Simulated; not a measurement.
# Tb2Ge2S8K2, PBE: a self-consistent calculation at fixed positions

Program: an electronic-structure code (development build), plane waves with its own PAW datasets. The cell matches entry 8102887 of the Crystallography Open Database, at 1.026 times its volume per atom.

## Input

Lengths are in Å, energies in eV and positions fractional. Keys for the starting density, mixing and convergence are left out.

```yaml
crystal:
  lattice:
    - [6.525441, 0.0, 0.0]
    - [0.0, 6.700905, 0.0]
    - [-2.685918, 0.0, 8.270329]
  atoms:
    - { symbol: Tb, position: [0.22959, 0.13737, 0.55137] }
    - { symbol: Tb, position: [0.77041, 0.63737, 0.44863] }
    - { symbol: Ge, position: [0.2207, 0.6024, 0.32269] }
    - { symbol: Ge, position: [0.7793, 0.1024, 0.67731] }
    - { symbol: S, position: [0.0145, 0.872, 0.2949] }
    - { symbol: S, position: [0.9855, 0.372, 0.7051] }
    - { symbol: S, position: [0.0279, 0.8633, 0.7226] }
    - { symbol: S, position: [0.9721, 0.3633, 0.2774] }
    - { symbol: S, position: [0.5793, 0.101, 0.8377] }
    - { symbol: S, position: [0.4207, 0.601, 0.1623] }
    - { symbol: S, position: [0.5685, 0.0412, 0.4259] }
    - { symbol: S, position: [0.4315, 0.5412, 0.5741] }
    - { symbol: K, position: [0.2665, 0.117, 0.0638] }
    - { symbol: K, position: [0.7335, 0.617, 0.9362] }
kpoints:
  mp_grid: { grid: [3, 3, 2], shift: [0.5, 0.0, 0.5] }
magnetization:
  spin_polarized: false
scf:
  occupations: { method: fermi_dirac }
  lower_state_search: "off"
hamiltonian:
  pseudopotentials: { kind: paw }
  xc: pbe
basis:
  ecutwfc: 420
```

## Result

- Free energy: -38775.9224 eV per cell, -2769.7087 eV per atom (its zero depends on the PAW datasets)
- Energy extrapolated to zero smearing: -38775.0682 eV per cell
- Valence electrons: 132
- k-points at the start of the run: 6
- Spin: not polarised

Electrons near each atom are the smooth valence density's integral over a sphere (radii in Å: Tb 1.40, Ge 1.40, S 1.32, K 1.40). The spheres may overlap, only waves up to 11 Å⁻¹ are summed, and the values aren't ionic charges.

| Atom | Electrons |
|---|---|
| Tb 1 | 16.75 |
| Tb 2 | 16.75 |
| Ge 3 | 13.45 |
| Ge 4 | 13.45 |
| S 5 | 5.37 |
| S 6 | 5.37 |
| S 7 | 5.36 |
| S 8 | 5.36 |
| S 9 | 5.36 |
| S 10 | 5.36 |
| S 11 | 5.36 |
| S 12 | 5.36 |
| K 13 | 7.80 |
| K 14 | 7.80 |

Long-wave Fourier components of the smooth valence density, as its integral over the cell times exp(-iG·r), in electrons:

| h k l | d, Å | Re | Im |
|---|---|---|---|
| 0 0 1 | 8.270 | -38.6 | 0.00 |
| 1 0 0 | 6.206 | 9.08 | 0.00 |
| 1 0 -1 | 5.919 | 10.5 | 0.00 |
| 0 1 1 | 5.206 | 19.8 | 21.7 |
| 0 1 -1 | 5.206 | -19.8 | -21.7 |
| 1 1 0 | 4.553 | -12.5 | -5.53 |
| 1 -1 0 | 4.553 | 12.5 | -5.53 |
| 1 1 -1 | 4.436 | 6.74 | -2.09 |
| 1 -1 -1 | 4.436 | -6.74 | -2.09 |
| 1 0 1 | 4.359 | -24.4 | 0.00 |
| 0 0 2 | 4.135 | 4.75 | 0.00 |
| 1 0 -2 | 4.070 | -0.89 | 0.00 |
| 1 1 1 | 3.654 | 6.89 | 2.19 |
| 1 -1 1 | 3.654 | -6.89 | 2.19 |

This state isn't known to be the ground state.
